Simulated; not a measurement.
# Ni5Te10, a composed functional: a self-consistent calculation at fixed positions

Program: an electronic-structure code (development build), plane waves with its own PAW datasets. The cell is a slab in vacuum. It was generated, and needn't be a real material.

## Input

Lengths are in Å, energies in eV and positions fractional. Keys for the starting density, mixing and convergence are left out.

```yaml
crystal:
  lattice:
    - [5.282426, 0.0, 0.0]
    - [0.061719, -3.734945, 0.0]
    - [0.0, 0.0, 32.7196985]
  atoms:
    - { symbol: Ni, position: [0.02049, 0.088253, 0.25978235] }
    - { symbol: Ni, position: [0.043664, 0.511291, 0.36213962] }
    - { symbol: Ni, position: [0.079177, 0.026006, 0.46268433] }
    - { symbol: Ni, position: [0.099626, 0.481337, 0.56814633] }
    - { symbol: Ni, position: [0.15086, 0.955101, 0.67085917] }
    - { symbol: Te, position: [0.280204, 0.57808, 0.29763621] }
    - { symbol: Te, position: [0.293091, 0.047335, 0.39430446] }
    - { symbol: Te, position: [0.349735, 0.4824, 0.50133094] }
    - { symbol: Te, position: [0.383138, 0.983324, 0.60045339] }
    - { symbol: Te, position: [0.424095, 0.452399, 0.69959039] }
    - { symbol: Te, position: [0.79062, 0.058113, 0.33080956] }
    - { symbol: Te, position: [0.81857, 0.55039, 0.42921522] }
    - { symbol: Te, position: [0.875492, 0.985163, 0.53511844] }
    - { symbol: Te, position: [0.920815, 0.453248, 0.6348397] }
    - { symbol: Te, position: [0.997457, 0.90064, 0.74021766] }
kpoints:
  mp_grid: { grid: [4, 5, 1], shift: [0.0, 0.0, 0.0] }
magnetization:
  spin_polarized: false
scf:
  occupations: { method: fermi_dirac }
  lower_state_search: "off"
hamiltonian:
  pseudopotentials: { kind: paw }
  xc: { exchange: r2scan, correlation: pbe }
efield:
  axis: 3
  dipole_correction: true
basis:
  ecutwfc: 500
```

## Result

- Free energy: -99166.5727 eV per cell, -6611.1048 eV per atom (its zero depends on the PAW datasets)
- Energy extrapolated to zero smearing: -99166.4315 eV per cell
- Valence electrons: 250
- k-points at the start of the run: 11
- Spin: not polarised

Electrons near each atom are the smooth valence density's integral over a sphere (radii in Å: Ni 1.38, Te 1.40). The spheres may overlap, only waves up to 11 Å⁻¹ are summed, and the values aren't ionic charges.

| Atom | Electrons |
|---|---|
| Ni 1 | 17.28 |
| Ni 2 | 18.19 |
| Ni 3 | 17.84 |
| Ni 4 | 18.14 |
| Ni 5 | 18.07 |
| Te 6 | 14.13 |
| Te 7 | 14.18 |
| Te 8 | 14.11 |
| Te 9 | 14.12 |
| Te 10 | 14.04 |
| Te 11 | 14.14 |
| Te 12 | 14.16 |
| Te 13 | 14.18 |
| Te 14 | 14.21 |
| Te 15 | 14.01 |

Long-wave Fourier components of the smooth valence density, as its integral over the cell times exp(-iG·r), in electrons:

| h k l | d, Å | Re | Im |
|---|---|---|---|
| 0 0 1 | 32.720 | -155 | -2.36 |
| 0 0 2 | 16.360 | -5.79 | 0.38 |
| 0 0 3 | 10.907 | 52.6 | 2.74 |
| 0 0 4 | 8.180 | 0.44 | -1.94 |
| 0 0 5 | 6.544 | -24.4 | 0.35 |
| 0 0 6 | 5.453 | -4.45 | -3.87 |
| 1 0 0 | 5.282 | 76.4 | -47.7 |
| 1 0 1 | 5.214 | -34.4 | 17.3 |
| 1 0 -1 | 5.214 | -51.3 | 39.9 |
| 1 0 2 | 5.026 | -19.0 | 11.6 |
| 1 0 -2 | 5.026 | 5.86 | -3.33 |
| 1 0 3 | 4.754 | 15.7 | -9.20 |
| 1 0 -3 | 4.754 | 3.24 | -16.4 |
| 0 0 7 | 4.674 | 16.2 | 6.83 |

This state isn't known to be the ground state.
